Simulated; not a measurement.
# Ru2Cr4O8, PBE +U: a self-consistent calculation at fixed positions

Program: an electronic-structure code (development build), plane waves with its own PAW datasets. The cell is a known structure type with other elements put in, at an estimated volume. It was generated, and needn't be a real material.

## Input

Lengths are in Å, energies in eV and positions fractional. Keys for the starting density, mixing and convergence are left out.

```yaml
crystal:
  lattice:
    - [0.0, 4.2548828, 4.2548828]
    - [4.2548828, 0.0, 4.2548828]
    - [4.2548828, 4.2548828, 0.0]
  atoms:
    - { symbol: Ru, position: [0.0, 0.0, 0.0], spin: 2.0 }
    - { symbol: Ru, position: [0.25, 0.25, 0.25], spin: 2.0 }
    - { symbol: Cr, position: [0.625, 0.625, 0.625], spin: 3.0 }
    - { symbol: Cr, position: [0.125, 0.625, 0.625], spin: 3.0 }
    - { symbol: Cr, position: [0.625, 0.625, 0.125], spin: 3.0 }
    - { symbol: Cr, position: [0.625, 0.125, 0.625], spin: 3.0 }
    - { symbol: O, position: [0.385, 0.385, 0.385] }
    - { symbol: O, position: [0.405, 0.865, 0.865] }
    - { symbol: O, position: [0.385, 0.385, 0.845] }
    - { symbol: O, position: [0.865, 0.405, 0.865] }
    - { symbol: O, position: [0.845, 0.385, 0.385] }
    - { symbol: O, position: [0.865, 0.865, 0.865] }
    - { symbol: O, position: [0.385, 0.845, 0.385] }
    - { symbol: O, position: [0.865, 0.865, 0.405] }
kpoints:
  mp_grid: { grid: [4, 4, 4], shift: [0.0, 0.0, 0.0] }
magnetization:
  spin_polarized: true
scf:
  occupations: { method: fermi_dirac }
hamiltonian:
  pseudopotentials: { kind: paw }
  xc: pbe
  hubbard:
    projectors: all-electron-ortho-atomic
    sites: [{ species: Cr, l: d, u_eff: 1.94 }]
basis:
  ecutwfc: 420
```

## Result

- Free energy: -29800.5979 eV per cell, -2128.6141 eV per atom (its zero depends on the PAW datasets)
- Energy extrapolated to zero smearing: -29800.4844 eV per cell
- Valence electrons: 136
- k-points at the start of the run: 8
- Spin: collinear
- Total spin moment of the cell: about 7.8 μB

Electrons near each atom are the smooth valence density's integral over a sphere (radii in Å: Ru 1.40, Cr 1.40, O 0.95). The spheres may overlap, only waves up to 11 Å⁻¹ are summed, and the values aren't ionic charges. The spin moments are the program's own, from other spheres that don't overlap.

| Atom | Electrons | Spin moment, μB |
|---|---|---|
| Ru 1 | 15.34 | -1.05 |
| Ru 2 | 15.34 | -1.05 |
| Cr 3 | 13.76 | 2.48 |
| Cr 4 | 13.76 | 2.48 |
| Cr 5 | 13.76 | 2.48 |
| Cr 6 | 13.76 | 2.48 |
| O 7 | 5.74 | -0.10 |
| O 8 | 5.74 | -0.10 |
| O 9 | 5.74 | -0.10 |
| O 10 | 5.74 | -0.10 |
| O 11 | 5.74 | -0.10 |
| O 12 | 5.74 | -0.10 |
| O 13 | 5.74 | -0.10 |
| O 14 | 5.74 | -0.10 |

Long-wave Fourier components of the smooth valence density, as its integral over the cell times exp(-iG·r), in electrons:

| h k l | d, Å | Re | Im |
|---|---|---|---|
| 0 0 1 | 4.913 | -6.47 | 6.47 |
| 0 1 0 | 4.913 | -6.47 | 6.47 |
| 1 0 0 | 4.913 | -6.47 | 6.47 |
| 1 1 1 | 4.913 | -6.47 | -6.47 |
| 0 1 -1 | 3.009 | 19.8 | 0.00 |
| 1 0 -1 | 3.009 | 19.8 | 0.00 |
| 1 1 2 | 3.009 | 19.8 | 0.00 |
| 1 2 1 | 3.009 | 19.8 | 0.00 |
| 1 -1 0 | 3.009 | 19.8 | 0.00 |
| 2 1 1 | 3.009 | 19.8 | 0.00 |
| 0 1 2 | 2.566 | 19.3 | 19.3 |
| 0 2 1 | 2.566 | 19.3 | 19.3 |
| 1 0 2 | 2.566 | 19.3 | 19.3 |
| 1 1 -1 | 2.566 | 19.3 | -19.3 |

This state isn't known to be the ground state.
